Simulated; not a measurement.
# PbCsBr3, r2SCAN: a self-consistent calculation at fixed positions

Program: an electronic-structure code (development build), plane waves with its own PAW datasets. The cell is strained, with displaced atoms. It was generated, and needn't be a real material.

## Input

Lengths are in Å, energies in eV and positions fractional. Keys for the starting density, mixing and convergence are left out.

```yaml
crystal:
  lattice:
    - [5.580489, 0.007344, 0.024874]
    - [0.007344, 5.606532, -0.033368]
    - [0.024874, -0.033368, 5.704434]
  atoms:
    - { symbol: Pb, position: [0.511777, 0.481167, 0.518552] }
    - { symbol: Cs, position: [0.977215, 0.984325, 0.982967] }
    - { symbol: Br, position: [0.015635, 0.54119, 0.482718] }
    - { symbol: Br, position: [0.487289, 0.978686, 0.541163] }
    - { symbol: Br, position: [0.511927, 0.445939, 0.972854] }
kpoints:
  mp_grid: { grid: [3, 3, 3], shift: [0.0, 0.0, 0.5] }
magnetization:
  spin_polarized: false
scf:
  occupations: { method: cold, width: 0.0275 }
  lower_state_search: "off"
hamiltonian:
  pseudopotentials: { kind: paw }
  xc: r2scan
basis:
  ecutwfc: 500
```

## Result

- Free energy: -25992.1733 eV per cell, -5198.4347 eV per atom (its zero depends on the PAW datasets)
- Energy extrapolated to zero smearing: -25992.1733 eV per cell
- Valence electrons: 44
- k-points at the start of the run: 14
- Spin: not polarised

Electrons near each atom are the smooth valence density's integral over a sphere (radii in Å: Pb 1.40, Cs 1.40, Br 1.40). The spheres may overlap, only waves up to 11 Å⁻¹ are summed, and the values aren't ionic charges.

| Atom | Electrons |
|---|---|
| Pb 1 | 12.01 |
| Cs 2 | 6.67 |
| Br 3 | 6.16 |
| Br 4 | 6.16 |
| Br 5 | 6.18 |

Long-wave Fourier components of the smooth valence density, as its integral over the cell times exp(-iG·r), in electrons:

| h k l | d, Å | Re | Im |
|---|---|---|---|
| 0 0 1 | 5.704 | -10.4 | 3.74 |
| 0 1 0 | 5.606 | -10.0 | -0.40 |
| 1 0 0 | 5.580 | -10.5 | 1.15 |
| 0 1 -1 | 4.022 | 9.61 | -1.83 |
| 1 0 1 | 4.007 | 9.37 | -1.85 |
| 0 1 1 | 3.975 | 10.1 | -1.22 |
| 1 0 -1 | 3.971 | 9.65 | 3.90 |
| 1 1 0 | 3.960 | 9.73 | 3.23 |
| 1 -1 0 | 3.950 | 9.15 | -3.77 |
| 1 -1 1 | 3.270 | 5.42 | 2.03 |
| 1 1 -1 | 3.256 | 4.75 | -0.48 |
| 1 1 1 | 3.250 | 4.75 | 2.18 |
| 1 -1 -1 | 3.225 | 4.64 | -0.56 |
| 0 0 2 | 2.852 | 16.8 | -0.83 |

This state isn't known to be the ground state.
